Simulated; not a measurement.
# Pb2Mn2Rh4, PBE: a self-consistent calculation at fixed positions

Program: an electronic-structure code (development build), plane waves with its own PAW datasets. The cell is strained, with displaced atoms. It was generated, and needn't be a real material.

## Input

Lengths are in Å, energies in eV and positions fractional. Keys for the starting density, mixing and convergence are left out.

```yaml
crystal:
  lattice:
    - [-3.225182, 6.28341, 3.300495]
    - [3.077429, -0.04581, 3.244362]
    - [3.019711, 3.033015, 0.011909]
  atoms:
    - { symbol: Pb, position: [0.232759, 0.709474, 0.543444] }
    - { symbol: Pb, position: [0.721623, 0.279254, 0.522842] }
    - { symbol: Mn, position: [0.989972, 0.043002, 0.974605] }
    - { symbol: Mn, position: [0.546881, 0.526863, 0.942107] }
    - { symbol: Rh, position: [0.154289, 0.447104, 0.257872] }
    - { symbol: Rh, position: [0.652775, 0.898598, 0.246094] }
    - { symbol: Rh, position: [0.402772, 0.040092, 0.78236] }
    - { symbol: Rh, position: [0.853237, 0.615022, 0.787959] }
kpoints:
  mp_grid: { grid: [3, 5, 5], shift: [0.5, 0.5, 0.0] }
magnetization:
  spin_polarized: false
scf:
  occupations: { method: fermi_dirac }
  lower_state_search: "off"
hamiltonian:
  pseudopotentials: { kind: paw }
  xc: pbe
basis:
  ecutwfc: 420
```

## Result

- Free energy: -57216.0963 eV per cell, -7152.0120 eV per atom (its zero depends on the PAW datasets)
- Energy extrapolated to zero smearing: -57215.8067 eV per cell
- Valence electrons: 126
- k-points at the start of the run: 38
- Spin: not polarised

Electrons near each atom are the smooth valence density's integral over a sphere (radii in Å: Pb 1.40, Mn 1.40, Rh 1.40). The spheres may overlap, only waves up to 11 Å⁻¹ are summed, and the values aren't ionic charges.

| Atom | Electrons |
|---|---|
| Pb 1 | 12.51 |
| Pb 2 | 12.61 |
| Mn 3 | 14.41 |
| Mn 4 | 14.88 |
| Rh 5 | 16.56 |
| Rh 6 | 16.57 |
| Rh 7 | 16.45 |
| Rh 8 | 16.52 |

Long-wave Fourier components of the smooth valence density, as its integral over the cell times exp(-iG·r), in electrons:

| h k l | d, Å | Re | Im |
|---|---|---|---|
| 1 0 0 | 7.406 | -3.78 | 8.20 |
| 0 1 0 | 3.882 | -3.38 | 7.40 |
| 2 0 0 | 3.703 | -3.93 | -9.73 |
| 1 0 1 | 3.696 | -2.01 | 0.71 |
| 0 1 1 | 3.694 | 2.34 | 2.22 |
| 1 -1 0 | 3.660 | -4.95 | 3.05 |
| 1 1 1 | 3.584 | 18.2 | -4.29 |
| 0 0 1 | 3.567 | 9.87 | 8.90 |
| 1 1 0 | 3.252 | -5.82 | -0.14 |
| 2 0 1 | 3.096 | -5.08 | 15.3 |
| 1 -1 -1 | 3.083 | -7.33 | 0.56 |
| 2 1 1 | 2.900 | 0.88 | 0.74 |
| 2 -1 0 | 2.894 | 11.9 | 16.1 |
| 1 0 -1 | 2.881 | 3.30 | 8.69 |

This state isn't known to be the ground state.
